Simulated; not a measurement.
# Mg4Li4C4, r2SCAN: a self-consistent calculation at fixed positions

Program: an electronic-structure code (development build), plane waves with its own PAW datasets. The cell is a known structure type with other elements put in, then strained and with its atoms displaced. It was generated, and needn't be a real material.

## Input

Lengths are in Å, energies in eV and positions fractional. Keys for the starting density, mixing and convergence are left out.

```yaml
crystal:
  lattice:
    - [7.190803, 0.006296, 0.002739]
    - [0.003084, 3.457869, -0.024379]
    - [0.001919, -0.034857, 5.013201]
  atoms:
    - { symbol: Mg, position: [0.142986, 0.244204, 0.017961] }
    - { symbol: Mg, position: [0.351863, 0.749091, 0.510006] }
    - { symbol: Mg, position: [0.652626, 0.251683, 0.482377] }
    - { symbol: Mg, position: [0.859396, 0.747367, 0.981193] }
    - { symbol: Li, position: [0.081935, 0.248392, 0.522505] }
    - { symbol: Li, position: [0.397666, 0.758137, 0.01809] }
    - { symbol: Li, position: [0.600121, 0.246113, 0.971242] }
    - { symbol: Li, position: [0.905264, 0.749615, 0.479683] }
    - { symbol: C, position: [0.381005, 0.253234, 0.265566] }
    - { symbol: C, position: [0.111943, 0.754916, 0.765418] }
    - { symbol: C, position: [0.878394, 0.242283, 0.227003] }
    - { symbol: C, position: [0.620398, 0.736815, 0.729895] }
kpoints:
  mp_grid: { grid: [3, 5, 4], shift: [0.5, 0.0, 0.5] }
magnetization:
  spin_polarized: false
scf:
  occupations: { method: fermi_dirac }
  lower_state_search: "off"
hamiltonian:
  pseudopotentials: { kind: paw }
  xc: r2scan
total_charge: 1
basis:
  ecutwfc: 500
```

## Result

- Free energy: -9532.5681 eV per cell, -794.3807 eV per atom (its zero depends on the PAW datasets)
- Energy extrapolated to zero smearing: -9532.4338 eV per cell
- Valence electrons: 67
- k-points at the start of the run: 30
- Spin: not polarised

Electrons near each atom are the smooth valence density's integral over a sphere (radii in Å: Mg 1.40, Li 1.40, C 1.06). The spheres may overlap, only waves up to 11 Å⁻¹ are summed, and the values aren't ionic charges.

| Atom | Electrons |
|---|---|
| Mg 1 | 9.61 |
| Mg 2 | 9.55 |
| Mg 3 | 9.61 |
| Mg 4 | 9.68 |
| Li 5 | 3.47 |
| Li 6 | 3.41 |
| Li 7 | 3.43 |
| Li 8 | 3.50 |
| C 9 | 3.63 |
| C 10 | 3.67 |
| C 11 | 3.68 |
| C 12 | 3.63 |

Long-wave Fourier components of the smooth valence density, as its integral over the cell times exp(-iG·r), in electrons:

| h k l | d, Å | Re | Im |
|---|---|---|---|
| 1 0 0 | 7.191 | 1.13 | 0.42 |
| 0 0 1 | 5.013 | 0.01 | -0.16 |
| 1 0 1 | 4.114 | 12.8 | 0.01 |
| 1 0 -1 | 4.111 | 13.7 | -0.66 |
| 2 0 0 | 3.595 | -3.92 | 0.39 |
| 0 1 0 | 3.458 | 0.13 | 0.00 |
| 1 1 0 | 3.118 | 1.10 | -0.47 |
| 1 -1 0 | 3.114 | -0.29 | -0.44 |
| 2 0 1 | 2.923 | 8.63 | 0.47 |
| 2 0 -1 | 2.921 | -6.77 | -0.54 |
| 0 1 -1 | 2.865 | 11.4 | 0.03 |
| 0 1 1 | 2.828 | -10.4 | -0.41 |
| 1 1 -1 | 2.663 | -16.6 | 0.31 |
| 1 -1 1 | 2.661 | 17.2 | -0.18 |

This state isn't known to be the ground state.
